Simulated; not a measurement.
# K2Fe4S6, a composed functional: a self-consistent calculation at fixed positions

Program: an electronic-structure code (development build), plane waves with its own PAW datasets. The cell matches entry 9013453 of the Crystallography Open Database, at 1.021 times its volume per atom.

## Input

Lengths are in Å, energies in eV and positions fractional. Keys for the starting density, mixing and convergence are left out.

```yaml
crystal:
  lattice:
    - [4.55215861, 5.55321563, 0.0]
    - [4.55215861, -5.55321563, 0.0]
    - [0.0, 0.0, -5.45535038]
  atoms:
    - { symbol: K, position: [0.6744, 0.3256, 0.75] }
    - { symbol: K, position: [0.3256, 0.6744, 0.25] }
    - { symbol: Fe, position: [0.8488, 0.8488, 0.0] }
    - { symbol: Fe, position: [0.1512, 0.1512, 0.5] }
    - { symbol: Fe, position: [0.1512, 0.1512, 0.0] }
    - { symbol: Fe, position: [0.8488, 0.8488, 0.5] }
    - { symbol: S, position: [0.1159, 0.8841, 0.75] }
    - { symbol: S, position: [0.8841, 0.1159, 0.25] }
    - { symbol: S, position: [0.6007, 0.8303, 0.75] }
    - { symbol: S, position: [0.3993, 0.1697, 0.25] }
    - { symbol: S, position: [0.8303, 0.6007, 0.25] }
    - { symbol: S, position: [0.1697, 0.3993, 0.75] }
kpoints:
  mp_grid: { grid: [3, 3, 4], shift: [0.5, 0.5, 0.0] }
magnetization:
  spin_polarized: false
scf:
  occupations: { method: gaussian, width: 0.0443 }
  lower_state_search: "off"
hamiltonian:
  pseudopotentials: { kind: paw }
  xc: { exchange: rpw86, correlation: pbe }
basis:
  ecutwfc: 420
```

## Result

- Free energy: -26639.5851 eV per cell, -2219.9654 eV per atom (its zero depends on the PAW datasets)
- Energy extrapolated to zero smearing: -26639.5771 eV per cell
- Valence electrons: 118
- k-points at the start of the run: 12
- Spin: not polarised

Electrons near each atom are the smooth valence density's integral over a sphere (radii in Å: K 1.40, Fe 1.40, S 1.32). The spheres may overlap, only waves up to 11 Å⁻¹ are summed, and the values aren't ionic charges.

| Atom | Electrons |
|---|---|
| K 1 | 7.79 |
| K 2 | 7.79 |
| Fe 3 | 15.93 |
| Fe 4 | 15.93 |
| Fe 5 | 15.93 |
| Fe 6 | 15.93 |
| S 7 | 5.41 |
| S 8 | 5.41 |
| S 9 | 5.33 |
| S 10 | 5.33 |
| S 11 | 5.33 |
| S 12 | 5.33 |

Long-wave Fourier components of the smooth valence density, as its integral over the cell times exp(-iG·r), in electrons:

| h k l | d, Å | Re | Im |
|---|---|---|---|
| 0 1 0 | 7.041 | 31.8 | 0.00 |
| 1 0 0 | 7.041 | 31.8 | 0.00 |
| 1 -1 0 | 5.553 | 52.2 | 0.00 |
| 1 1 0 | 4.552 | -11.4 | 0.00 |
| 0 1 1 | 4.312 | 3.85 | 0.00 |
| 0 1 -1 | 4.312 | -3.85 | 0.00 |
| 1 0 1 | 4.312 | -3.85 | 0.00 |
| 1 0 -1 | 4.312 | 3.85 | 0.00 |
| 1 -1 1 | 3.892 | 2.48 | 0.00 |
| 1 -1 -1 | 3.892 | -2.48 | 0.00 |
| 0 2 0 | 3.521 | -23.4 | 0.00 |
| 2 0 0 | 3.521 | -23.4 | 0.00 |
| 1 -2 0 | 3.429 | 37.3 | 0.00 |
| 2 -1 0 | 3.429 | 37.3 | 0.00 |

This state isn't known to be the ground state.
